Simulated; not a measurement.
# MoF3, PBE +U with spin-orbit coupling: a self-consistent calculation at fixed positions

Program: an electronic-structure code (development build), plane waves with its own PAW datasets. The cell is a known structure type with other elements put in, at an estimated volume. It was generated, and needn't be a real material.

## Input

Lengths are in Å, energies in eV and positions fractional. Keys for the starting density, mixing and convergence are left out.

```yaml
crystal:
  lattice:
    - [4.07039361, 0.0, 0.0]
    - [0.0, 4.07039361, 0.0]
    - [0.0, 0.0, 4.07039361]
  atoms:
    - { symbol: Mo, position: [0.0, 0.0, 0.0] }
    - { symbol: F, position: [0.5, 0.0, 0.0] }
    - { symbol: F, position: [0.0, 0.5, 0.0] }
    - { symbol: F, position: [0.0, 0.0, 0.5] }
kpoints:
  mp_grid: { grid: [5, 5, 5], shift: [0.0, 0.0, 0.0] }
magnetization:
  noncollinear: true
  spin_orbit: true
scf:
  occupations: { method: fermi_dirac }
hamiltonian:
  pseudopotentials: { kind: paw_fr }
  xc: pbe
  hubbard:
    projectors: all-electron-ortho-atomic
    sites: [{ species: Mo, l: d, u_eff: 3.76 }]
basis:
  ecutwfc: 420
```

## Result

- Free energy: -7378.8023 eV per cell, -1844.7006 eV per atom (its zero depends on the PAW datasets)
- Energy extrapolated to zero smearing: -7378.7746 eV per cell
- Valence electrons: 35
- k-points at the start of the run: 63 (the crystal's symmetry wasn't imposed)
- Spin: spinor wavefunctions, with every site's spin moment under 0.01 μB

Electrons near each atom are the smooth valence density's integral over a sphere (radii in Å: Mo 1.40, F 0.96). The spheres may overlap, only waves up to 11 Å⁻¹ are summed, and the values aren't ionic charges.

| Atom | Electrons |
|---|---|
| Mo 1 | 12.74 |
| F 2 | 6.75 |
| F 3 | 6.75 |
| F 4 | 6.77 |

Eigenvalues of the Hubbard occupation matrices (spin and orbital together):

- Mo 1 4d: 0.12 0.12 0.20 0.20 0.20 0.20 0.61 0.61 0.97 0.97

Long-wave Fourier components of the smooth valence density, as the integral over the cell of the density times exp(-iG·r), in electrons:

| h k l | d, Å | Re | Im |
|---|---|---|---|
| 0 0 1 | 4.070 | 15.7 | 0.00 |
| 0 1 0 | 4.070 | 15.8 | 0.00 |
| 1 0 0 | 4.070 | 15.8 | 0.00 |
| 0 1 1 | 2.878 | 1.93 | 0.00 |
| 0 1 -1 | 2.878 | 1.93 | 0.00 |
| 1 0 1 | 2.878 | 1.93 | 0.00 |
| 1 0 -1 | 2.878 | 1.93 | 0.00 |
| 1 1 0 | 2.878 | 1.96 | 0.00 |
| 1 -1 0 | 2.878 | 1.96 | 0.00 |
| 1 1 1 | 2.350 | -8.16 | 0.00 |
| 1 1 -1 | 2.350 | -8.16 | 0.00 |
| 1 -1 1 | 2.350 | -8.16 | 0.00 |
| 1 -1 -1 | 2.350 | -8.16 | 0.00 |
| 0 0 2 | 2.035 | 16.7 | 0.00 |

A later search on this cell and these settings reached a state 473 meV per atom lower, so the state above isn't the ground state.
